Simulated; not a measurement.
# Au3In3La3, r2SCAN: a self-consistent calculation at fixed positions

Program: an electronic-structure code (development build), plane waves with its own PAW datasets. The cell is disordered. It was generated, and needn't be a real material.

## Input

Lengths are in Å, energies in eV and positions fractional. Keys for the starting density, mixing and convergence are left out.

```yaml
crystal:
  lattice:
    - [6.300878, 1.206756, -0.458142]
    - [-0.295009, 5.893827, 0.776975]
    - [0.633972, -0.0173, 6.192142]
  atoms:
    - { symbol: Au, position: [0.635286, 0.523358, 0.31519] }
    - { symbol: In, position: [0.956426, 0.009753, 0.627758] }
    - { symbol: In, position: [0.584696, 0.837598, 0.595524] }
    - { symbol: In, position: [0.60173, 0.322846, 0.724512] }
    - { symbol: Au, position: [0.005221, 0.631946, 0.424026] }
    - { symbol: Au, position: [0.812965, 0.610313, 0.928276] }
    - { symbol: La, position: [0.292325, 0.206932, 0.309854] }
    - { symbol: La, position: [0.813233, 0.068361, 0.145126] }
    - { symbol: La, position: [0.283614, 0.760659, 0.99138] }
kpoints:
  mp_grid: { grid: [3, 3, 3], shift: [0.0, 0.0, 0.0] }
magnetization:
  spin_polarized: false
scf:
  occupations: { method: fermi_dirac }
  lower_state_search: "off"
hamiltonian:
  pseudopotentials: { kind: paw }
  xc: r2scan
basis:
  ecutwfc: 500
```

## Result

- Free energy: -75122.0583 eV per cell, -8346.8954 eV per atom (its zero depends on the PAW datasets)
- Energy extrapolated to zero smearing: -75121.9536 eV per cell
- Valence electrons: 129
- k-points at the start of the run: 14
- Spin: not polarised

Electrons near each atom are the smooth valence density's integral over a sphere (radii in Å: Au 1.40, In 1.40, La 1.40). The spheres may overlap, only waves up to 11 Å⁻¹ are summed, and the values aren't ionic charges.

| Atom | Electrons |
|---|---|
| Au 1 | 18.07 |
| In 2 | 11.70 |
| In 3 | 11.72 |
| In 4 | 11.57 |
| Au 5 | 17.93 |
| Au 6 | 17.96 |
| La 7 | 8.29 |
| La 8 | 8.32 |
| La 9 | 8.22 |

Long-wave Fourier components of the smooth valence density, as its integral over the cell times exp(-iG·r), in electrons:

| h k l | d, Å | Re | Im |
|---|---|---|---|
| 1 0 0 | 6.378 | 3.68 | 34.7 |
| 0 0 1 | 6.178 | -15.0 | -4.26 |
| 0 1 0 | 5.861 | -18.4 | 21.0 |
| 1 1 0 | 4.614 | -0.53 | -3.62 |
| 0 1 1 | 4.531 | -3.50 | 12.8 |
| 1 0 1 | 4.466 | -8.81 | -0.18 |
| 1 0 -1 | 4.409 | 5.41 | 2.81 |
| 1 -1 0 | 4.069 | 11.2 | -26.5 |
| 0 1 -1 | 4.019 | -1.92 | -12.8 |
| 1 1 1 | 3.895 | 0.18 | -4.46 |
| 1 1 -1 | 3.526 | 5.24 | -11.4 |
| 1 -1 -1 | 3.521 | -0.38 | 0.62 |
| 1 -1 1 | 3.287 | -7.22 | -5.62 |
| 2 0 0 | 3.189 | 4.49 | -7.71 |

This state isn't known to be the ground state.
